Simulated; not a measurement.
# Mg3Ge3Pt3, r2SCAN: a self-consistent calculation at fixed positions

Program: an electronic-structure code (development build), plane waves with its own PAW datasets. The cell is a known structure type with other elements put in, at an estimated volume. It was generated, and needn't be a real material.

## Input

Lengths are in Å, energies in eV and positions fractional. Keys for the starting density, mixing and convergence are left out.

```yaml
crystal:
  lattice:
    - [6.959909, 0.0, 0.0]
    - [-3.479954, 6.02746, 0.0]
    - [0.0, 0.0, 3.857374]
  atoms:
    - { symbol: Mg, position: [0.7553, 0.0, 0.5] }
    - { symbol: Mg, position: [0.2447, 0.2447, 0.5] }
    - { symbol: Mg, position: [0.0, 0.7553, 0.5] }
    - { symbol: Ge, position: [0.41136, 0.0, 0.0] }
    - { symbol: Ge, position: [0.58864, 0.58864, 0.0] }
    - { symbol: Ge, position: [0.0, 0.41136, 0.0] }
    - { symbol: Pt, position: [0.0, 0.0, 0.0] }
    - { symbol: Pt, position: [0.3333, 0.6667, 0.5] }
    - { symbol: Pt, position: [0.6667, 0.3333, 0.5] }
kpoints:
  mp_grid: { grid: [3, 3, 5], shift: [0.0, 0.0, 0.0] }
magnetization:
  spin_polarized: false
scf:
  occupations: { method: fermi_dirac, width: 0.0552 }
  lower_state_search: "off"
hamiltonian:
  pseudopotentials: { kind: paw }
  xc: r2scan
basis:
  ecutwfc: 500
```

## Result

- Free energy: -56301.3735 eV per cell, -6255.7082 eV per atom (its zero depends on the PAW datasets)
- Energy extrapolated to zero smearing: -56301.3494 eV per cell
- Valence electrons: 126
- k-points at the start of the run: 12
- Spin: not polarised

Electrons near each atom are the smooth valence density's integral over a sphere (radii in Å: Mg 1.40, Ge 1.40, Pt 1.40). The spheres may overlap, only waves up to 11 Å⁻¹ are summed, and the values aren't ionic charges.

| Atom | Electrons |
|---|---|
| Mg 1 | 9.22 |
| Mg 2 | 9.22 |
| Mg 3 | 9.22 |
| Ge 4 | 12.68 |
| Ge 5 | 12.68 |
| Ge 6 | 12.68 |
| Pt 7 | 17.24 |
| Pt 8 | 16.96 |
| Pt 9 | 16.96 |

Long-wave Fourier components of the smooth valence density, as its integral over the cell times exp(-iG·r), in electrons:

| h k l | d, Å | Re | Im |
|---|---|---|---|
| 1 0 0 | 6.027 | 0.82 | 0.00 |
| 0 1 0 | 6.027 | 0.82 | 0.00 |
| 1 -1 0 | 6.027 | 0.80 | 0.00 |
| 0 0 1 | 3.857 | -4.01 | 0.00 |
| 1 1 0 | 3.480 | 17.0 | -5.73 |
| 1 -2 0 | 3.480 | 17.0 | -5.73 |
| 2 -1 0 | 3.480 | 17.0 | 5.73 |
| 1 0 1 | 3.249 | 8.53 | 0.00 |
| 1 0 -1 | 3.249 | 8.53 | 0.00 |
| 0 1 1 | 3.249 | 8.53 | 0.00 |
| 0 1 -1 | 3.249 | 8.53 | 0.00 |
| 1 -1 1 | 3.249 | 8.55 | 0.00 |
| 1 -1 -1 | 3.249 | 8.55 | 0.00 |
| 2 0 0 | 3.014 | 11.2 | 0.00 |

This state isn't known to be the ground state.
